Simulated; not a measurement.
# Mn2Ti2O6, r2SCAN: a self-consistent calculation at fixed positions

Program: an electronic-structure code (development build), plane waves with its own PAW datasets. The cell is a known structure type with other elements put in, then strained and with its atoms displaced. It was generated, and needn't be a real material.

## Input

Lengths are in Å, energies in eV and positions fractional. Keys for the starting density, mixing and convergence are left out.

```yaml
crystal:
  lattice:
    - [2.660796, 4.507819, -0.083064]
    - [-2.463972, 4.394183, -0.084111]
    - [-2.528662, 1.342164, 4.511464]
  atoms:
    - { symbol: Mn, position: [0.281315, 0.445333, 0.854344] }
    - { symbol: Mn, position: [0.817137, 0.369578, 0.348144] }
    - { symbol: Ti, position: [0.99625, 0.01758, 0.990131] }
    - { symbol: Ti, position: [0.515074, 0.986484, 0.485393] }
    - { symbol: O, position: [0.105345, 0.143003, 0.212861] }
    - { symbol: O, position: [0.756281, 0.891083, 0.166379] }
    - { symbol: O, position: [0.356847, 0.483163, 0.234367] }
    - { symbol: O, position: [0.211371, 0.201251, 0.692161] }
    - { symbol: O, position: [0.854024, 0.909088, 0.701662] }
    - { symbol: O, position: [0.654923, 0.49433, 0.712298] }
kpoints:
  mp_grid: { grid: [4, 5, 4], shift: [0.5, 0.0, 0.0] }
magnetization:
  spin_polarized: false
scf:
  occupations: { method: gaussian, width: 0.2702 }
  lower_state_search: "off"
hamiltonian:
  pseudopotentials: { kind: paw }
  xc: r2scan
basis:
  ecutwfc: 500
```

## Result

- Free energy: -16232.8681 eV per cell, -1623.2868 eV per atom (its zero depends on the PAW datasets)
- Energy extrapolated to zero smearing: -16232.6905 eV per cell
- Valence electrons: 90
- k-points at the start of the run: 40
- Spin: not polarised

Electrons near each atom are the smooth valence density's integral over a sphere (radii in Å: Mn 1.40, Ti 1.40, O 0.95). The spheres may overlap, only waves up to 11 Å⁻¹ are summed, and the values aren't ionic charges.

| Atom | Electrons |
|---|---|
| Mn 1 | 14.55 |
| Mn 2 | 14.79 |
| Ti 3 | 12.46 |
| Ti 4 | 11.82 |
| O 5 | 5.91 |
| O 6 | 5.74 |
| O 7 | 5.76 |
| O 8 | 5.71 |
| O 9 | 5.80 |
| O 10 | 5.79 |

Long-wave Fourier components of the smooth valence density, as the integral over the cell of the density times exp(-iG·r), in electrons:

| h k l | d, Å | Re | Im |
|---|---|---|---|
| 0 0 1 | 4.537 | 0.11 | -0.39 |
| 1 1 0 | 4.273 | 1.67 | 1.85 |
| 1 0 0 | 4.272 | 5.25 | 1.57 |
| 0 1 1 | 4.124 | -3.85 | -0.89 |
| 1 0 -1 | 3.799 | 0.64 | -8.62 |
| 0 1 0 | 3.702 | 0.46 | -16.0 |
| 1 1 1 | 3.660 | -0.92 | 9.28 |
| 1 1 -1 | 2.752 | 21.0 | 15.8 |
| 1 0 1 | 2.697 | 19.4 | -13.9 |
| 0 1 2 | 2.656 | 26.3 | -10.7 |
| 2 1 0 | 2.616 | 22.7 | -1.75 |
| 1 -1 -1 | 2.561 | 20.0 | -3.63 |
| 1 2 1 | 2.517 | 14.4 | 1.82 |
| 1 0 -2 | 2.351 | -4.72 | 1.33 |

This state isn't known to be the ground state. Spin polarisation was switched off, and a magnetic state may lie much lower.
